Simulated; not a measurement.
# I2Na4O, a composed functional: a self-consistent calculation at fixed positions

Program: an electronic-structure code (development build), plane waves with its own PAW datasets. The cell is strained, with displaced atoms. It was generated, and needn't be a real material.

## Input

Lengths are in Å, energies in eV and positions fractional. Keys for the starting density, mixing and convergence are left out.

```yaml
crystal:
  lattice:
    - [-0.029652, 4.868116, 0.079784]
    - [4.746384, -0.029652, -0.005645]
    - [2.368033, 2.282591, -8.174622]
  atoms:
    - { symbol: I, position: [0.351519, 0.352987, 0.289183] }
    - { symbol: I, position: [0.653318, 0.633753, 0.713886] }
    - { symbol: Na, position: [0.156367, 0.148729, 0.69385] }
    - { symbol: Na, position: [0.839599, 0.830371, 0.31751] }
    - { symbol: Na, position: [0.501155, 0.999092, 0.997761] }
    - { symbol: Na, position: [0.999667, 0.495326, 0.00038] }
    - { symbol: O, position: [0.999463, 0.999763, 0.995754] }
kpoints:
  mp_grid: { grid: [4, 4, 3], shift: [0.0, 0.5, 0.0] }
magnetization:
  spin_polarized: false
scf:
  occupations: { method: fermi_dirac }
  lower_state_search: "off"
hamiltonian:
  pseudopotentials: { kind: paw }
  xc: { exchange: b88, correlation: lda }
basis:
  ecutwfc: 420
```

## Result

- Free energy: -21775.1703 eV per cell, -3110.7386 eV per atom (its zero depends on the PAW datasets)
- Energy extrapolated to zero smearing: -21775.1703 eV per cell
- Valence electrons: 76
- k-points at the start of the run: 24
- Spin: not polarised

Electrons near each atom are the smooth valence density's integral over a sphere (radii in Å: I 1.40, Na 1.40, O 0.95). The spheres may overlap, only waves up to 11 Å⁻¹ are summed, and the values aren't ionic charges.

| Atom | Electrons |
|---|---|
| I 1 | 15.19 |
| I 2 | 15.19 |
| Na 3 | 8.19 |
| Na 4 | 8.16 |
| Na 5 | 8.28 |
| Na 6 | 8.31 |
| O 7 | 5.56 |

Long-wave Fourier components of the smooth valence density, as the integral over the cell of the density times exp(-iG·r), in electrons:

| h k l | d, Å | Re | Im |
|---|---|---|---|
| 0 0 1 | 8.208 | 9.23 | 0.56 |
| 1 0 0 | 4.708 | -1.72 | 0.44 |
| 1 0 1 | 4.624 | -3.15 | 0.36 |
| 0 1 1 | 4.562 | -1.64 | -0.15 |
| 0 1 0 | 4.557 | -3.07 | -0.34 |
| 0 0 2 | 4.104 | -12.7 | 1.65 |
| 1 0 -1 | 3.697 | 13.5 | -0.74 |
| 0 1 2 | 3.589 | 12.9 | 0.91 |
| 0 1 -1 | 3.582 | 12.4 | -0.75 |
| 1 0 2 | 3.578 | 12.2 | 0.22 |
| 1 -1 0 | 3.419 | 27.5 | -1.73 |
| 1 1 1 | 3.377 | 27.4 | 0.84 |
| 1 -1 -1 | 3.184 | -20.2 | 0.62 |
| 1 1 0 | 3.147 | -19.8 | -0.76 |

This state isn't known to be the ground state.
